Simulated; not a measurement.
# Si2ThOs2, PBE: a self-consistent calculation at fixed positions

Program: an electronic-structure code (development build), plane waves with its own PAW datasets. The cell is strained, with displaced atoms. It was generated, and needn't be a real material.

## Input

Lengths are in Å, energies in eV and positions fractional. Keys for the starting density, mixing and convergence are left out.

```yaml
crystal:
  lattice:
    - [0.012391, 4.325729, 0.012533]
    - [4.319644, 0.012391, -0.023069]
    - [2.193025, 2.154388, -5.099545]
  atoms:
    - { symbol: Si, position: [0.370054, 0.376366, 0.248332] }
    - { symbol: Si, position: [0.60552, 0.62588, 0.759947] }
    - { symbol: Th, position: [0.011982, 0.00404, 0.010001] }
    - { symbol: Os, position: [0.746512, 0.261033, 0.50133] }
    - { symbol: Os, position: [0.260879, 0.76253, 0.500302] }
kpoints:
  mp_grid: { grid: [5, 5, 4], shift: [0.5, 0.0, 0.5] }
magnetization:
  spin_polarized: false
scf:
  occupations: { method: fermi_dirac }
  lower_state_search: "off"
hamiltonian:
  pseudopotentials: { kind: paw }
  xc: pbe
basis:
  ecutwfc: 420
```

## Result

- Free energy: -37277.6000 eV per cell, -7455.5200 eV per atom (its zero depends on the PAW datasets)
- Energy extrapolated to zero smearing: -37277.5538 eV per cell
- Valence electrons: 52
- k-points at the start of the run: 50
- Spin: not polarised

Electrons near each atom are the smooth valence density's integral over a sphere (radii in Å: Si 1.40, Th 1.40, Os 1.40). The spheres may overlap, only waves up to 11 Å⁻¹ are summed, and the values aren't ionic charges.

| Atom | Electrons |
|---|---|
| Si 1 | 3.75 |
| Si 2 | 3.71 |
| Th 3 | 8.46 |
| Os 4 | 14.84 |
| Os 5 | 14.86 |

Long-wave Fourier components of the smooth valence density, as its integral over the cell times exp(-iG·r), in electrons:

| h k l | d, Å | Re | Im |
|---|---|---|---|
| 0 0 1 | 5.094 | -18.1 | -0.37 |
| 0 1 1 | 3.992 | 3.14 | -0.44 |
| 1 0 0 | 3.990 | 2.11 | -0.67 |
| 1 0 1 | 3.973 | 4.22 | -1.01 |
| 0 1 0 | 3.962 | 3.37 | -0.14 |
| 1 1 1 | 3.065 | -12.3 | 1.39 |
| 1 -1 0 | 3.048 | -12.3 | -0.95 |
| 0 1 2 | 2.684 | 3.81 | -0.49 |
| 1 0 -1 | 2.679 | 4.61 | 0.05 |
| 1 0 2 | 2.664 | 3.15 | -0.53 |
| 0 1 -1 | 2.656 | 3.66 | 0.14 |
| 1 1 2 | 2.631 | 18.2 | -2.31 |
| 1 -1 -1 | 2.629 | 18.4 | 0.91 |
| 1 1 0 | 2.623 | 18.2 | -1.80 |

This state isn't known to be the ground state.
